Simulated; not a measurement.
# S8Lu4Cd2Se, r2SCAN: a self-consistent calculation at fixed positions

Program: an electronic-structure code (development build), plane waves with its own PAW datasets. The cell is a crystal's, with a point defect. It was generated, and needn't be a real material.

## Input

Lengths are in Å, energies in eV and positions fractional. Keys for the starting density, mixing and convergence are left out.

```yaml
crystal:
  lattice:
    - [-0.025214, 5.425225, 5.797738]
    - [5.679877, -0.114475, 5.886999]
    - [5.416963, 5.251571, 0.148439]
  atoms:
    - { symbol: S, position: [0.385516, 0.373415, 0.370937] }
    - { symbol: S, position: [0.382212, 0.876221, 0.867693] }
    - { symbol: S, position: [0.377468, 0.382963, 0.867962] }
    - { symbol: S, position: [0.864775, 0.387658, 0.880133] }
    - { symbol: S, position: [0.871765, 0.373044, 0.385166] }
    - { symbol: S, position: [0.870744, 0.866723, 0.874727] }
    - { symbol: S, position: [0.373027, 0.871868, 0.368373] }
    - { symbol: S, position: [0.871808, 0.886397, 0.371813] }
    - { symbol: Lu, position: [0.620808, 0.623837, 0.631529] }
    - { symbol: Lu, position: [0.132078, 0.626185, 0.627615] }
    - { symbol: Lu, position: [0.627213, 0.625742, 0.108693] }
    - { symbol: Lu, position: [0.627595, 0.125317, 0.619334] }
    - { symbol: Cd, position: [0.99359, 0.006973, 0.000584] }
    - { symbol: Cd, position: [0.257533, 0.25492, 0.247509] }
    - { symbol: Se, position: [0.166346, 0.181898, 0.017638] }
kpoints:
  mp_grid: { grid: [3, 3, 3], shift: [0.5, 0.0, 0.5] }
magnetization:
  spin_polarized: false
scf:
  occupations: { method: fermi_dirac, width: 0.0199 }
  lower_state_search: "off"
hamiltonian:
  pseudopotentials: { kind: paw }
  xc: r2scan
basis:
  ecutwfc: 500
```

## Result

- Free energy: -88255.6405 eV per cell, -5883.7094 eV per atom (its zero depends on the PAW datasets)
- Energy extrapolated to zero smearing: -88255.6377 eV per cell
- Valence electrons: 204
- k-points at the start of the run: 14
- Spin: not polarised

Electrons near each atom are the smooth valence density's integral over a sphere (radii in Å: S 1.32, Lu 1.40, Cd 1.40, Se 1.40). The spheres may overlap, only waves up to 11 Å⁻¹ are summed, and the values aren't ionic charges.

| Atom | Electrons |
|---|---|
| S 1 | 5.46 |
| S 2 | 5.47 |
| S 3 | 5.57 |
| S 4 | 5.49 |
| S 5 | 5.40 |
| S 6 | 5.43 |
| S 7 | 5.39 |
| S 8 | 5.47 |
| Lu 9 | 22.78 |
| Lu 10 | 22.74 |
| Lu 11 | 22.80 |
| Lu 12 | 22.74 |
| Cd 13 | 18.97 |
| Cd 14 | 18.96 |
| Se 15 | 15.21 |

Long-wave Fourier components of the smooth valence density, as its integral over the cell times exp(-iG·r), in electrons:

| h k l | d, Å | Re | Im |
|---|---|---|---|
| 0 1 0 | 6.609 | -8.65 | 0.24 |
| 1 0 0 | 6.479 | -8.90 | 2.25 |
| 1 1 1 | 6.419 | -22.3 | -26.1 |
| 0 0 1 | 6.203 | 2.63 | 14.0 |
| 1 1 0 | 5.764 | -5.80 | -10.4 |
| 0 1 1 | 5.551 | -0.69 | -13.9 |
| 1 0 1 | 5.390 | 4.86 | -11.8 |
| 1 2 1 | 4.086 | 19.1 | 0.09 |
| 1 -1 0 | 3.974 | 43.8 | 3.19 |
| 2 1 1 | 3.961 | 18.5 | 4.99 |
| 1 0 -1 | 3.916 | 38.3 | -6.91 |
| 0 1 -1 | 3.913 | 37.4 | -6.87 |
| 1 1 2 | 3.769 | 21.5 | -12.8 |
| 1 2 0 | 3.489 | 29.8 | 42.8 |

This state isn't known to be the ground state.
